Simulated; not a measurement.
# F6Pd2, PBE with spin-orbit coupling: a self-consistent calculation at fixed positions

Program: an electronic-structure code (development build), plane waves with its own PAW datasets. The cell matches entry 2310600 of the Crystallography Open Database, at 0.964 times its volume per atom.

## Input

Lengths are in Å, energies in eV and positions fractional. Keys for the starting density, mixing and convergence are left out.

```yaml
crystal:
  lattice:
    - [5.4560532, 0.0, 0.0]
    - [3.21276325, 4.40983717, 0.0]
    - [3.21276325, 1.63433656, 4.09580344]
  atoms:
    - { symbol: F, position: [0.917, 0.583, 0.25] }
    - { symbol: F, position: [0.25, 0.917, 0.583] }
    - { symbol: F, position: [0.583, 0.25, 0.917] }
    - { symbol: F, position: [0.083, 0.417, 0.75] }
    - { symbol: F, position: [0.75, 0.083, 0.417] }
    - { symbol: F, position: [0.417, 0.75, 0.083] }
    - { symbol: Pd, position: [0.0, 0.0, 0.0], spin: 1, spin_axis: [0.58884, 0.29955, 0.75069] }
    - { symbol: Pd, position: [0.5, 0.5, 0.5], spin: 1, spin_axis: [0.58884, 0.29955, 0.75069] }
kpoints:
  mp_grid: { grid: [5, 5, 5], shift: [0.0, 0.0, 0.0] }
magnetization:
  noncollinear: true
  spin_orbit: true
scf:
  occupations: { method: fermi_dirac, width: 0.0235 }
hamiltonian:
  pseudopotentials: { kind: paw_fr }
  xc: pbe
basis:
  ecutwfc: 420
```

## Result

- Free energy: -18793.2862 eV per cell, -2349.1608 eV per atom (its zero depends on the PAW datasets)
- Energy extrapolated to zero smearing: -18793.2804 eV per cell
- Valence electrons: 78
- k-points at the start of the run: 63
- Spin: spinor wavefunctions
- Total spin moment of the cell: about (0.1, 0.1, 0.2) μB

Electrons near each atom are the smooth valence density's integral over a sphere (radii in Å: F 0.96, Pd 1.40). The spheres may overlap, only waves up to 11 Å⁻¹ are summed, and the values aren't ionic charges. The spin moments are the program's own, under a smooth weight round each atom that overlaps its neighbours', so an atom can show some of a neighbour's spin and they needn't add up to the total.

| Atom | Electrons | Spin moment (x, y, z), μB |
|---|---|---|
| F 1 | 6.67 | 0.01, 0.01, 0.01 |
| F 2 | 6.67 | 0.01, 0.01, 0.01 |
| F 3 | 6.67 | 0.01, 0.01, 0.01 |
| F 4 | 6.67 | 0.01, 0.01, 0.01 |
| F 5 | 6.67 | 0.01, 0.01, 0.01 |
| F 6 | 6.67 | 0.01, 0.01, 0.01 |
| Pd 7 | 17.44 | 0.05, 0.02, 0.06 |
| Pd 8 | 17.44 | 0.05, 0.03, 0.06 |

Long-wave Fourier components of the smooth valence density, as the integral over the cell of the density times exp(-iG·r), in electrons:

| h k l | d, Å | Re | Im |
|---|---|---|---|
| 1 0 1 | 3.651 | 25.8 | 0.00 |
| 1 1 0 | 3.651 | 25.8 | 0.00 |
| 0 1 1 | 3.651 | 25.8 | 0.00 |
| 2 1 1 | 2.704 | 21.0 | 0.00 |
| 1 2 1 | 2.704 | 21.0 | 0.00 |
| 1 1 2 | 2.704 | 21.0 | 0.00 |
| 1 -1 0 | 2.474 | 4.95 | 0.00 |
| 1 0 -1 | 2.474 | 4.95 | 0.00 |
| 0 1 -1 | 2.474 | 4.95 | 0.00 |
| 2 2 2 | 2.324 | -9.28 | 0.00 |
| 2 0 1 | 2.184 | 22.4 | 0.00 |
| 2 1 0 | 2.184 | -22.4 | 0.00 |
| 0 2 1 | 2.184 | -22.4 | 0.00 |
| 1 2 0 | 2.184 | 22.4 | 0.00 |

A later search on this cell and these settings reached a state 6.1 meV per atom lower, so the state above isn't the ground state.
